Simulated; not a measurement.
# PtK2Br6, PBE with spin-orbit coupling: a self-consistent calculation at fixed positions

Program: an electronic-structure code (development build), plane waves with its own PAW datasets. The cell matches entry 5910135 of the Crystallography Open Database, at 1.013 times its volume per atom.

## Input

Lengths are in Å, energies in eV and positions fractional. Keys for the starting density, mixing and convergence are left out.

```yaml
crystal:
  lattice:
    - [0.0, 5.197093, 5.197093]
    - [5.197093, 0.0, 5.197093]
    - [5.197093, 5.197093, 0.0]
  atoms:
    - { symbol: Pt, position: [0.0, 0.0, 0.0] }
    - { symbol: K, position: [0.25, 0.25, 0.25] }
    - { symbol: K, position: [0.75, 0.75, 0.75] }
    - { symbol: Br, position: [0.76, 0.24, 0.24] }
    - { symbol: Br, position: [0.24, 0.76, 0.24] }
    - { symbol: Br, position: [0.24, 0.76, 0.76] }
    - { symbol: Br, position: [0.76, 0.24, 0.76] }
    - { symbol: Br, position: [0.24, 0.24, 0.76] }
    - { symbol: Br, position: [0.76, 0.76, 0.24] }
kpoints:
  mp_grid: { grid: [3, 3, 3], shift: [0.0, 0.0, 0.0] }
magnetization:
  noncollinear: true
  spin_orbit: true
scf:
  occupations: { method: fermi_dirac, width: 0.0707 }
hamiltonian:
  pseudopotentials: { kind: paw_fr }
  xc: pbe
basis:
  ecutwfc: 420
```

## Result

- Free energy: -32343.4991 eV per cell, -3593.7221 eV per atom (its zero depends on the PAW datasets)
- Energy extrapolated to zero smearing: -32343.4991 eV per cell
- Valence electrons: 78
- k-points at the start of the run: 4
- Spin: spinor wavefunctions, with every site's spin moment under 0.01 μB

Electrons near each atom are the smooth valence density's integral over a sphere (radii in Å: Pt 1.40, K 1.40, Br 1.40). The spheres may overlap, only waves up to 11 Å⁻¹ are summed, and the values aren't ionic charges.

| Atom | Electrons |
|---|---|
| Pt 1 | 16.98 |
| K 2 | 7.78 |
| K 3 | 7.78 |
| Br 4 | 6.08 |
| Br 5 | 6.08 |
| Br 6 | 6.08 |
| Br 7 | 6.08 |
| Br 8 | 6.08 |
| Br 9 | 6.08 |

Long-wave Fourier components of the smooth valence density, as its integral over the cell times exp(-iG·r), in electrons:

| h k l | d, Å | Re | Im |
|---|---|---|---|
| 0 0 1 | 6.001 | 17.7 | 0.00 |
| 0 1 0 | 6.001 | 17.7 | 0.00 |
| 1 0 0 | 6.001 | 17.7 | 0.00 |
| 1 1 1 | 6.001 | 17.7 | 0.00 |
| 0 1 1 | 5.197 | 11.2 | 0.00 |
| 1 0 1 | 5.197 | 11.2 | 0.00 |
| 1 1 0 | 5.197 | 11.2 | 0.00 |
| 0 1 -1 | 3.675 | 16.4 | 0.00 |
| 1 0 -1 | 3.675 | 16.4 | 0.00 |
| 1 1 2 | 3.675 | 16.4 | 0.00 |
| 1 2 1 | 3.675 | 16.4 | 0.00 |
| 1 -1 0 | 3.675 | 16.4 | 0.00 |
| 2 1 1 | 3.675 | 16.4 | 0.00 |
| 0 1 2 | 3.134 | 10.8 | 0.00 |

This state isn't known to be the ground state.
